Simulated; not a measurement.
# OC2H4Cl2, PBE: a self-consistent calculation at fixed positions

Program: an electronic-structure code (development build), plane waves with its own PAW datasets. The system is an isolated atom, molecule or cluster in a periodic box.

## Input

Lengths are in Å, energies in eV and positions fractional. Keys for the starting density, mixing and convergence are left out.

```yaml
crystal:
  lattice:
    - [11.525568, 0.0, 0.0]
    - [0.0, 10.838926, 0.0]
    - [0.0, 0.0, 11.300158]
  atoms:
    - { symbol: O, position: [0.381311323, 0.605416014, 0.484296361] }
    - { symbol: C, position: [0.443702456, 0.494216631, 0.481483207] }
    - { symbol: C, position: [0.569077156, 0.521527259, 0.447274436] }
    - { symbol: H, position: [0.357375666, 0.619984705, 0.402807911] }
    - { symbol: H, position: [0.402538483, 0.426969283, 0.429004364] }
    - { symbol: Cl, position: [0.444696016, 0.436977719, 0.635495565] }
    - { symbol: H, position: [0.620343445, 0.56935375, 0.515879515] }
    - { symbol: H, position: [0.5644918, 0.581386273, 0.364504435] }
    - { symbol: Cl, position: [0.642624334, 0.380015295, 0.405235972] }
kpoints:
  mp_grid: { grid: [1, 1, 1], shift: [0.0, 0.0, 0.0] }
magnetization:
  spin_polarized: false
scf:
  occupations: { method: fermi_dirac }
  lower_state_search: "off"
hamiltonian:
  pseudopotentials: { kind: paw }
  xc: pbe
basis:
  ecutwfc: 420
```

## Result

- Free energy: -3292.4375 eV per cell, -365.8264 eV per atom (its zero depends on the PAW datasets)
- Energy extrapolated to zero smearing: -3292.4375 eV per cell
- Valence electrons: 32
- k-points at the start of the run: 1
- Spin: not polarised

Electrons near each atom are the smooth valence density's integral over a sphere (radii in Å: O 0.95, C 1.06, H 0.66, Cl 1.28). The spheres may overlap, only waves up to 11 Å⁻¹ are summed, and the values aren't ionic charges.

| Atom | Electrons |
|---|---|
| O 1 | 5.97 |
| C 2 | 4.68 |
| C 3 | 4.42 |
| H 4 | 1.04 |
| H 5 | 0.93 |
| Cl 6 | 6.27 |
| H 7 | 0.85 |
| H 8 | 0.82 |
| Cl 9 | 6.30 |

Long-wave Fourier components of the smooth valence density, as its integral over the cell times exp(-iG·r), in electrons:

| h k l | d, Å | Re | Im |
|---|---|---|---|
| 1 0 0 | 11.526 | -24.8 | -0.96 |
| 0 0 1 | 11.300 | -26.4 | -2.34 |
| 0 1 0 | 10.839 | -26.4 | -2.16 |
| 1 0 1 | 8.069 | 24.5 | 1.91 |
| 1 0 -1 | 8.069 | 16.2 | 0.48 |
| 1 1 0 | 7.896 | 25.4 | 2.63 |
| 1 -1 0 | 7.896 | 16.2 | -0.16 |
| 0 1 1 | 7.822 | 22.1 | 1.93 |
| 0 1 -1 | 7.822 | 21.5 | -0.79 |
| 1 1 1 | 6.472 | -25.3 | -4.30 |
| 1 1 -1 | 6.472 | -17.1 | 1.30 |
| 1 -1 1 | 6.472 | -15.3 | 1.30 |
| 1 -1 -1 | 6.472 | -10.6 | -3.38 |
| 2 0 0 | 5.763 | 9.15 | 3.23 |

This state isn't known to be the ground state.
